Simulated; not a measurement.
# ScRh, a composed functional: a self-consistent calculation at fixed positions

Program: an electronic-structure code (development build), plane waves with its own PAW datasets. The cell is a known structure type with other elements put in, at an estimated volume. It was generated, and needn't be a real material.

## Input

Lengths are in Å, energies in eV and positions fractional. Keys for the starting density, mixing and convergence are left out.

```yaml
crystal:
  lattice:
    - [3.21333251, 0.0, 0.0]
    - [0.0, 3.21333251, 0.0]
    - [0.0, 0.0, 3.21333251]
  atoms:
    - { symbol: Sc, position: [0.5, 0.5, 0.5] }
    - { symbol: Rh, position: [0.0, 0.0, 0.0] }
kpoints:
  mp_grid: { grid: [6, 6, 6], shift: [0.5, 0.5, 0.5] }
magnetization:
  spin_polarized: false
scf:
  occupations: { method: fermi_dirac }
  lower_state_search: "off"
hamiltonian:
  pseudopotentials: { kind: paw }
  xc: { exchange: slater, correlation: pbe }
basis:
  ecutwfc: 420
```

## Result

- Free energy: -8297.4315 eV per cell, -4148.7157 eV per atom (its zero depends on the PAW datasets)
- Energy extrapolated to zero smearing: -8297.4279 eV per cell
- Valence electrons: 28
- k-points at the start of the run: 10
- Spin: not polarised

Electrons near each atom are the smooth valence density's integral over a sphere (radii in Å: Sc 1.40, Rh 1.40). The spheres may overlap, only waves up to 11 Å⁻¹ are summed, and the values aren't ionic charges.

| Atom | Electrons |
|---|---|
| Sc 1 | 9.76 |
| Rh 2 | 16.24 |

Long-wave Fourier components of the smooth valence density, as its integral over the cell times exp(-iG·r), in electrons:

| h k l | d, Å | Re | Im |
|---|---|---|---|
| 0 0 1 | 3.213 | 4.62 | 0.00 |
| 0 1 0 | 3.213 | 4.62 | 0.00 |
| 1 0 0 | 3.213 | 4.62 | 0.00 |
| 0 1 1 | 2.272 | 12.6 | 0.00 |
| 0 1 -1 | 2.272 | 12.6 | 0.00 |
| 1 0 1 | 2.272 | 12.6 | 0.00 |
| 1 0 -1 | 2.272 | 12.6 | 0.00 |
| 1 1 0 | 2.272 | 12.6 | 0.00 |
| 1 -1 0 | 2.272 | 12.6 | 0.00 |
| 1 1 1 | 1.855 | 2.19 | 0.00 |
| 1 1 -1 | 1.855 | 2.19 | 0.00 |
| 1 -1 1 | 1.855 | 2.19 | 0.00 |
| 1 -1 -1 | 1.855 | 2.19 | 0.00 |
| 0 0 2 | 1.607 | 7.15 | 0.00 |

This state isn't known to be the ground state.
